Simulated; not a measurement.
# O6Tl6I2C2, PBE: a self-consistent calculation at fixed positions

Program: an electronic-structure code (development build), plane waves with its own PAW datasets. The cell is a known structure type with other elements put in, then strained and with its atoms displaced. It was generated, and needn't be a real material.

## Input

Lengths are in Å, energies in eV and positions fractional. Keys for the starting density, mixing and convergence are left out.

```yaml
crystal:
  lattice:
    - [4.281168, 7.060809, 0.006185]
    - [-3.882418, 6.892931, 0.088666]
    - [-0.066655, 0.045405, 6.586511]
  atoms:
    - { symbol: O, position: [0.684794, 0.507216, 0.256307] }
    - { symbol: O, position: [0.313836, 0.498029, 0.77287] }
    - { symbol: O, position: [0.815827, 0.165133, 0.248142] }
    - { symbol: O, position: [0.198585, 0.812078, 0.744155] }
    - { symbol: O, position: [0.026389, 0.285098, 0.245191] }
    - { symbol: O, position: [0.003646, 0.678981, 0.754222] }
    - { symbol: Tl, position: [0.24916, 0.889381, 0.242339] }
    - { symbol: Tl, position: [0.757157, 0.081054, 0.759141] }
    - { symbol: Tl, position: [0.840218, 0.746534, 0.237321] }
    - { symbol: Tl, position: [0.138407, 0.288877, 0.773321] }
    - { symbol: I, position: [0.496801, 0.018058, 0.00192] }
    - { symbol: I, position: [0.51009, 0.983533, 0.50248] }
    - { symbol: C, position: [0.842849, 0.327211, 0.238114] }
    - { symbol: C, position: [0.154489, 0.662192, 0.73955] }
    - { symbol: Tl, position: [0.392763, 0.368593, 0.238278] }
    - { symbol: Tl, position: [0.60688, 0.666688, 0.737353] }
kpoints:
  mp_grid: { grid: [3, 3, 3], shift: [0.0, 0.0, 0.5] }
magnetization:
  spin_polarized: false
scf:
  occupations: { method: fermi_dirac }
  lower_state_search: "off"
hamiltonian:
  pseudopotentials: { kind: paw }
  xc: pbe
basis:
  ecutwfc: 420
```

## Result

- Free energy: -87593.0127 eV per cell, -5474.5633 eV per atom (its zero depends on the PAW datasets)
- Energy extrapolated to zero smearing: -87593.0125 eV per cell
- Valence electrons: 156
- k-points at the start of the run: 14
- Spin: not polarised

Electrons near each atom are the smooth valence density's integral over a sphere (radii in Å: O 0.95, Tl 1.40, I 1.40, C 1.06). The spheres may overlap, only waves up to 11 Å⁻¹ are summed, and the values aren't ionic charges.

| Atom | Electrons |
|---|---|
| O 1 | 5.72 |
| O 2 | 5.83 |
| O 3 | 5.71 |
| O 4 | 5.72 |
| O 5 | 5.73 |
| O 6 | 6.06 |
| Tl 7 | 11.15 |
| Tl 8 | 11.20 |
| Tl 9 | 11.19 |
| Tl 10 | 11.17 |
| I 11 | 15.28 |
| I 12 | 15.28 |
| C 13 | 4.87 |
| C 14 | 5.85 |
| Tl 15 | 11.17 |
| Tl 16 | 11.26 |

Long-wave Fourier components of the smooth valence density, as its integral over the cell times exp(-iG·r), in electrons:

| h k l | d, Å | Re | Im |
|---|---|---|---|
| 1 0 0 | 7.195 | -19.4 | 0.24 |
| 1 1 0 | 6.971 | -23.3 | 2.97 |
| 0 1 0 | 6.892 | 18.9 | 3.35 |
| 0 0 1 | 6.585 | 4.40 | -0.05 |
| 1 0 -1 | 4.884 | -6.73 | -3.81 |
| 1 0 1 | 4.832 | 9.63 | -1.75 |
| 1 1 1 | 4.822 | -12.4 | -0.16 |
| 0 1 1 | 4.821 | -10.5 | -6.65 |
| 1 1 -1 | 4.753 | 10.1 | 7.59 |
| 0 1 -1 | 4.704 | 9.79 | -4.00 |
| 2 1 0 | 4.126 | 17.1 | -3.22 |
| 1 -1 0 | 4.077 | -15.1 | 7.36 |
| 1 2 0 | 3.954 | -10.8 | 0.60 |
| 2 0 0 | 3.598 | -0.56 | -2.31 |

This state isn't known to be the ground state.
